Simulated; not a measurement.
# Ru4Ge4, a composed functional: a self-consistent calculation at fixed positions

Program: an electronic-structure code (development build), plane waves with its own PAW datasets. The cell is a known structure type with other elements put in, then strained and with its atoms displaced. It was generated, and needn't be a real material.

## Input

Lengths are in Å, energies in eV and positions fractional. Keys for the starting density, mixing and convergence are left out.

```yaml
crystal:
  lattice:
    - [5.995776, 0.007451, 0.054001]
    - [0.006657, 5.402567, 0.007245]
    - [0.030005, 0.004507, 3.466677]
  atoms:
    - { symbol: Ru, position: [0.168648, 0.020687, 0.266731] }
    - { symbol: Ru, position: [0.834122, 0.958736, 0.767985] }
    - { symbol: Ru, position: [0.697503, 0.517405, 0.715162] }
    - { symbol: Ru, position: [0.292418, 0.491093, 0.252112] }
    - { symbol: Ge, position: [0.597482, 0.208054, 0.240596] }
    - { symbol: Ge, position: [0.417137, 0.825091, 0.712412] }
    - { symbol: Ge, position: [0.08916, 0.308523, 0.719766] }
    - { symbol: Ge, position: [0.917031, 0.697112, 0.293444] }
kpoints:
  mp_grid: { grid: [3, 4, 5], shift: [0.0, 0.5, 0.5] }
magnetization:
  spin_polarized: false
scf:
  occupations: { method: fermi_dirac, width: 0.0338 }
  lower_state_search: "off"
hamiltonian:
  pseudopotentials: { kind: paw }
  xc: { exchange: r2scan, correlation: pbe }
basis:
  ecutwfc: 500
```

## Result

- Free energy: -40767.8129 eV per cell, -5095.9766 eV per atom (its zero depends on the PAW datasets)
- Energy extrapolated to zero smearing: -40767.7985 eV per cell
- Valence electrons: 120
- k-points at the start of the run: 30
- Spin: not polarised

Electrons near each atom are the smooth valence density's integral over a sphere (radii in Å: Ru 1.40, Ge 1.40). The spheres may overlap, only waves up to 11 Å⁻¹ are summed, and the values aren't ionic charges.

| Atom | Electrons |
|---|---|
| Ru 1 | 15.73 |
| Ru 2 | 15.77 |
| Ru 3 | 15.76 |
| Ru 4 | 15.68 |
| Ge 5 | 13.34 |
| Ge 6 | 13.39 |
| Ge 7 | 13.89 |
| Ge 8 | 14.20 |

Long-wave Fourier components of the smooth valence density, as the integral over the cell of the density times exp(-iG·r), in electrons:

| h k l | d, Å | Re | Im |
|---|---|---|---|
| 1 0 0 | 5.995 | 6.05 | 0.15 |
| 0 1 0 | 5.402 | -0.15 | 1.69 |
| 1 1 0 | 4.018 | -0.24 | 0.45 |
| 1 -1 0 | 4.008 | 10.9 | -1.69 |
| 0 0 1 | 3.466 | -9.14 | -0.36 |
| 1 0 1 | 3.024 | -16.9 | 0.42 |
| 2 0 0 | 2.998 | -8.71 | -1.98 |
| 1 0 -1 | 2.978 | 13.4 | 1.76 |
| 0 1 1 | 2.921 | -2.32 | -1.71 |
| 0 1 -1 | 2.914 | 8.05 | -4.49 |
| 0 2 0 | 2.701 | 6.19 | 4.50 |
| 1 1 1 | 2.643 | 31.2 | 1.50 |
| 1 -1 1 | 2.635 | -24.9 | 3.65 |
| 2 1 0 | 2.624 | -26.1 | 3.45 |

This state isn't known to be the ground state.
